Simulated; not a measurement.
# K2AlCd5, r2SCANh: a self-consistent calculation at fixed positions

Program: an electronic-structure code (development build), plane waves with its own PAW datasets. The cell is a known structure type with other elements put in, at an estimated volume. It was generated, and needn't be a real material.

## Input

Lengths are in Å, energies in eV and positions fractional. Keys for the starting density, mixing and convergence are left out.

```yaml
crystal:
  lattice:
    - [6.779434, 0.0, 0.0]
    - [0.0, 6.779434, 0.0]
    - [0.0, 0.0, 4.204044]
  atoms:
    - { symbol: K, position: [0.0, 0.5, 0.5] }
    - { symbol: K, position: [0.5, 0.0, 0.5] }
    - { symbol: Al, position: [0.0, 0.0, 0.0] }
    - { symbol: Cd, position: [0.0, 0.0, 0.5] }
    - { symbol: Cd, position: [0.219, 0.219, 0.0] }
    - { symbol: Cd, position: [0.781, 0.219, 0.0] }
    - { symbol: Cd, position: [0.781, 0.781, 0.0] }
    - { symbol: Cd, position: [0.219, 0.781, 0.0] }
kpoints:
  mp_grid: { grid: [2, 2, 3], shift: [0, 0, 0] }
magnetization:
  spin_polarized: false
scf:
  occupations: { method: fermi_dirac }
hamiltonian:
  pseudopotentials: { kind: paw }
  xc: r2scanh
basis:
  ecutwfc: 500
```

## Result

The hybrid ran on the mesh above. Its free energy and density were then corrected to a 3×3×4 mesh, by adding the change that an r2SCAN run showed between the two meshes.

- Free energy: -44953.3853 eV per cell, -5619.1732 eV per atom (its zero depends on the PAW datasets)
- Valence electrons: 121
- k-points at the start of the run: 6
- Spin: not polarised

Electrons near each atom are the smooth valence density's integral over a sphere (radii in Å: K 1.40, Al 1.40, Cd 1.40). The spheres may overlap, only waves up to 11 Å⁻¹ are summed, and the values aren't ionic charges.

| Atom | Electrons |
|---|---|
| K 1 | 7.96 |
| K 2 | 7.96 |
| Al 3 | 5.07 |
| Cd 4 | 19.45 |
| Cd 5 | 19.04 |
| Cd 6 | 19.04 |
| Cd 7 | 19.04 |
| Cd 8 | 19.04 |

Long-wave Fourier components of the smooth valence density, as its integral over the cell times exp(-iG·r), in electrons:

| h k l | d, Å | Re | Im |
|---|---|---|---|
| 0 1 0 | 6.779 | 34.7 | 0.00 |
| 1 0 0 | 6.779 | 34.7 | 0.00 |
| 1 1 0 | 4.794 | 7.48 | 0.00 |
| 1 -1 0 | 4.794 | 7.48 | 0.00 |
| 0 0 1 | 4.204 | 36.7 | 0.00 |
| 0 1 1 | 3.573 | -2.42 | 0.00 |
| 0 1 -1 | 3.573 | -2.42 | 0.00 |
| 1 0 1 | 3.573 | -2.42 | 0.00 |
| 1 0 -1 | 3.573 | -2.42 | 0.00 |
| 0 2 0 | 3.390 | -27.0 | 0.00 |
| 2 0 0 | 3.390 | -27.0 | 0.00 |
| 1 1 1 | 3.161 | -0.58 | 0.00 |
| 1 1 -1 | 3.161 | -0.58 | 0.00 |
| 1 -1 1 | 3.161 | -0.58 | 0.00 |

This state isn't known to be the ground state.
